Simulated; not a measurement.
# Sm4Ge8Ni4, r2SCAN: a self-consistent calculation at fixed positions

Program: an electronic-structure code (development build), plane waves with its own PAW datasets. The cell is a known structure type with other elements put in, at an estimated volume. It was generated, and needn't be a real material.

## Input

Lengths are in Å, energies in eV and positions fractional. Keys for the starting density, mixing and convergence are left out.

```yaml
crystal:
  lattice:
    - [0.0, 8.869101, 0.0]
    - [4.180569, 0.0, 0.0]
    - [2.090284, 4.43455, -7.876586]
  atoms:
    - { symbol: Sm, position: [0.70813, 0.20813, 0.58374] }
    - { symbol: Sm, position: [0.29187, 0.79187, 0.41626] }
    - { symbol: Sm, position: [0.28309, 0.0, 0.0] }
    - { symbol: Sm, position: [0.71691, 0.0, 0.0] }
    - { symbol: Ge, position: [0.91432, 0.41432, 0.17136] }
    - { symbol: Ge, position: [0.08568, 0.58568, 0.82864] }
    - { symbol: Ge, position: [0.57863, 0.57863, 0.84274] }
    - { symbol: Ge, position: [0.42137, 0.42137, 0.15726] }
    - { symbol: Ge, position: [0.34978, 0.19068, 0.61864] }
    - { symbol: Ge, position: [0.03158, 0.19068, 0.61864] }
    - { symbol: Ge, position: [0.65022, 0.80932, 0.38136] }
    - { symbol: Ge, position: [0.96842, 0.80932, 0.38136] }
    - { symbol: Ni, position: [0.5818, 0.3466, 0.3068] }
    - { symbol: Ni, position: [0.1114, 0.3466, 0.3068] }
    - { symbol: Ni, position: [0.4182, 0.6534, 0.6932] }
    - { symbol: Ni, position: [0.8886, 0.6534, 0.6932] }
kpoints:
  mp_grid: { grid: [3, 5, 3], shift: [0.0, 0.5, 0.5] }
magnetization:
  spin_polarized: false
scf:
  occupations: { method: fermi_dirac, width: 0.1477 }
  lower_state_search: standard
hamiltonian:
  pseudopotentials: { kind: paw }
  xc: r2scan
basis:
  ecutwfc: 500
```

## Result

- Free energy: -90827.6563 eV per cell, -5676.7285 eV per atom (its zero depends on the PAW datasets)
- Energy extrapolated to zero smearing: -90826.9437 eV per cell
- Valence electrons: 248
- k-points at the start of the run: 23 (the crystal's symmetry wasn't imposed)
- Spin: not polarised

Electrons near each atom are the smooth valence density's integral over a sphere (radii in Å: Sm 1.40, Ge 1.40, Ni 1.38). The spheres may overlap, only waves up to 11 Å⁻¹ are summed, and the values aren't ionic charges.

| Atom | Electrons |
|---|---|
| Sm 1 | 13.81 |
| Sm 2 | 13.81 |
| Sm 3 | 13.68 |
| Sm 4 | 13.68 |
| Ge 5 | 12.83 |
| Ge 6 | 12.83 |
| Ge 7 | 13.34 |
| Ge 8 | 13.34 |
| Ge 9 | 13.15 |
| Ge 10 | 13.15 |
| Ge 11 | 13.15 |
| Ge 12 | 13.15 |
| Ni 13 | 17.96 |
| Ni 14 | 17.96 |
| Ni 15 | 17.96 |
| Ni 16 | 17.96 |

Long-wave Fourier components of the smooth valence density, as the integral over the cell of the density times exp(-iG·r), in electrons:

| h k l | d, Å | Re | Im |
|---|---|---|---|
| 0 0 1 | 7.877 | -31.9 | 0.00 |
| 1 0 0 | 7.728 | -7.38 | 0.00 |
| 1 0 1 | 7.728 | -7.38 | 0.00 |
| 1 0 -1 | 4.519 | -8.09 | 0.00 |
| 1 0 2 | 4.519 | -8.09 | 0.00 |
| 2 0 1 | 4.435 | -32.6 | 0.01 |
| 0 1 0 | 4.041 | -29.9 | 0.00 |
| 0 1 1 | 4.041 | -29.9 | 0.00 |
| 0 0 2 | 3.938 | -31.1 | 0.00 |
| 2 0 0 | 3.864 | 18.8 | 0.00 |
| 2 0 2 | 3.864 | 18.8 | 0.00 |
| 1 -1 0 | 3.781 | 3.82 | 0.00 |
| 1 1 1 | 3.781 | 3.82 | 0.00 |
| 1 1 0 | 3.409 | -4.01 | 0.00 |

This state isn't known to be the ground state. Spin polarisation was switched off, and a magnetic state may lie much lower.
